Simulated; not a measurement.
# Bi4O4I4, r2SCAN: a self-consistent calculation at fixed positions

Program: an electronic-structure code (development build), plane waves with its own PAW datasets. The cell is strained, with displaced atoms. It was generated, and needn't be a real material.

## Input

Lengths are in Å, energies in eV and positions fractional. Keys for the starting density, mixing and convergence are left out.

```yaml
crystal:
  lattice:
    - [8.097001, -0.001831, -0.001495]
    - [-0.000915, 4.059737, -0.01003]
    - [4.046797, -0.023777, 9.342067]
  atoms:
    - { symbol: Bi, position: [0.417963, 0.50211, 0.12685] }
    - { symbol: Bi, position: [0.923943, 0.520842, 0.130299] }
    - { symbol: Bi, position: [0.332976, 0.001251, 0.850095] }
    - { symbol: Bi, position: [0.810611, 0.003232, 0.871134] }
    - { symbol: O, position: [0.996977, 0.004852, 0.000625] }
    - { symbol: O, position: [0.493304, 0.990724, 0.986509] }
    - { symbol: O, position: [0.257688, 0.503139, 0.982279] }
    - { symbol: O, position: [0.755427, 0.490955, 0.989175] }
    - { symbol: I, position: [0.169311, 0.497108, 0.670648] }
    - { symbol: I, position: [0.657659, 0.544121, 0.683151] }
    - { symbol: I, position: [0.089868, 0.025272, 0.33251] }
    - { symbol: I, position: [0.570602, 0.001935, 0.338755] }
kpoints:
  mp_grid: { grid: [3, 5, 2], shift: [0.5, 0.0, 0.5] }
magnetization:
  spin_polarized: false
scf:
  occupations: { method: fermi_dirac }
  lower_state_search: "off"
hamiltonian:
  pseudopotentials: { kind: paw }
  xc: r2scan
basis:
  ecutwfc: 500
```

## Result

- Free energy: -82032.3030 eV per cell, -6836.0253 eV per atom (its zero depends on the PAW datasets)
- Energy extrapolated to zero smearing: -82032.3030 eV per cell
- Valence electrons: 152
- k-points at the start of the run: 15
- Spin: not polarised

Electrons near each atom are the smooth valence density's integral over a sphere (radii in Å: Bi 1.40, O 0.95, I 1.40). The spheres may overlap, only waves up to 11 Å⁻¹ are summed, and the values aren't ionic charges.

| Atom | Electrons |
|---|---|
| Bi 1 | 12.51 |
| Bi 2 | 12.51 |
| Bi 3 | 12.57 |
| Bi 4 | 12.58 |
| O 5 | 5.62 |
| O 6 | 5.66 |
| O 7 | 5.63 |
| O 8 | 5.65 |
| I 9 | 15.11 |
| I 10 | 15.14 |
| I 11 | 15.09 |
| I 12 | 15.08 |

Long-wave Fourier components of the smooth valence density, as its integral over the cell times exp(-iG·r), in electrons:

| h k l | d, Å | Re | Im |
|---|---|---|---|
| 0 0 1 | 9.343 | 29.2 | 3.92 |
| 1 0 0 | 7.431 | -3.34 | -2.03 |
| 1 0 1 | 7.428 | -0.77 | -0.25 |
| 1 0 -1 | 4.938 | 1.12 | 5.42 |
| 1 0 2 | 4.936 | 0.51 | -1.28 |
| 0 0 2 | 4.671 | -12.7 | 4.67 |
| 0 1 0 | 4.060 | 0.40 | 2.18 |
| 2 0 1 | 4.048 | -0.25 | 3.95 |
| 0 1 -1 | 3.730 | 0.76 | 14.2 |
| 0 1 1 | 3.717 | -6.04 | -13.2 |
| 2 0 0 | 3.715 | 0.27 | -9.17 |
| 2 0 2 | 3.714 | 4.33 | 17.5 |
| 1 -1 1 | 3.566 | -3.39 | 0.09 |
| 1 1 0 | 3.565 | -5.20 | -2.36 |

This state isn't known to be the ground state.
